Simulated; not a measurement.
# Ca2Au4O7, r2SCAN: a self-consistent calculation at fixed positions

Program: an electronic-structure code (development build), plane waves with its own PAW datasets. The cell is a crystal's, with a point defect. It was generated, and needn't be a real material.

## Input

Lengths are in Å, energies in eV and positions fractional. Keys for the starting density, mixing and convergence are left out.

```yaml
crystal:
  lattice:
    - [0.047858, 5.949782, 0.010214]
    - [5.8762, 0.047858, 0.022823]
    - [2.942886, 2.990253, -5.020661]
  atoms:
    - { symbol: Ca, position: [0.381856, 0.116899, 0.745029] }
    - { symbol: Ca, position: [0.631284, 0.870072, 0.256208] }
    - { symbol: Au, position: [0.504739, 0.503851, 0.001118] }
    - { symbol: Au, position: [0.000677, 0.499986, 0.496814] }
    - { symbol: Au, position: [0.997412, 0.501621, 0.003089] }
    - { symbol: Au, position: [0.999862, 0.016608, 0.492076] }
    - { symbol: O, position: [0.376847, 0.481061, 0.339989] }
    - { symbol: O, position: [0.980356, 0.292572, 0.841583] }
    - { symbol: O, position: [0.765135, 0.159243, 0.36091] }
    - { symbol: O, position: [0.672027, 0.869148, 0.851961] }
    - { symbol: O, position: [0.63061, 0.525986, 0.640982] }
    - { symbol: O, position: [0.018221, 0.714207, 0.155671] }
    - { symbol: O, position: [0.223468, 0.833369, 0.649427] }
kpoints:
  mp_grid: { grid: [4, 4, 4], shift: [0.5, 0.0, 0.5] }
magnetization:
  spin_polarized: false
scf:
  occupations: { method: fermi_dirac }
  lower_state_search: "off"
hamiltonian:
  pseudopotentials: { kind: paw }
  xc: r2scan
total_charge: 2
basis:
  ecutwfc: 500
```

## Result

- Free energy: -60295.3039 eV per cell, -4638.1003 eV per atom (its zero depends on the PAW datasets)
- Energy extrapolated to zero smearing: -60295.2028 eV per cell
- Valence electrons: 136
- k-points at the start of the run: 32
- Spin: not polarised

Electrons near each atom are the smooth valence density's integral over a sphere (radii in Å: Ca 1.40, Au 1.40, O 0.95). The spheres may overlap, only waves up to 11 Å⁻¹ are summed, and the values aren't ionic charges.

| Atom | Electrons |
|---|---|
| Ca 1 | 8.40 |
| Ca 2 | 8.40 |
| Au 3 | 18.05 |
| Au 4 | 18.23 |
| Au 5 | 18.12 |
| Au 6 | 17.95 |
| O 7 | 5.66 |
| O 8 | 5.66 |
| O 9 | 5.65 |
| O 10 | 5.61 |
| O 11 | 5.62 |
| O 12 | 5.70 |
| O 13 | 5.62 |

Long-wave Fourier components of the smooth valence density, as its integral over the cell times exp(-iG·r), in electrons:

| h k l | d, Å | Re | Im |
|---|---|---|---|
| 1 0 0 | 5.130 | 22.5 | 6.25 |
| 1 0 1 | 5.115 | -14.5 | -0.19 |
| 0 1 0 | 5.092 | -24.4 | 3.81 |
| 0 1 1 | 5.059 | -20.2 | 8.10 |
| 0 0 1 | 5.037 | -4.47 | 2.80 |
| 1 1 1 | 4.215 | 5.16 | -2.97 |
| 1 -1 0 | 4.147 | -2.02 | 5.85 |
| 1 1 0 | 3.245 | -3.47 | -0.48 |
| 1 1 2 | 3.220 | 6.58 | -6.25 |
| 1 -1 1 | 3.206 | 9.72 | 0.38 |
| 1 -1 -1 | 3.197 | -11.0 | 1.56 |
| 2 0 1 | 2.975 | 7.28 | -4.06 |
| 0 2 1 | 2.938 | -6.51 | 3.99 |
| 1 0 -1 | 2.929 | -21.6 | 4.62 |

This state isn't known to be the ground state.
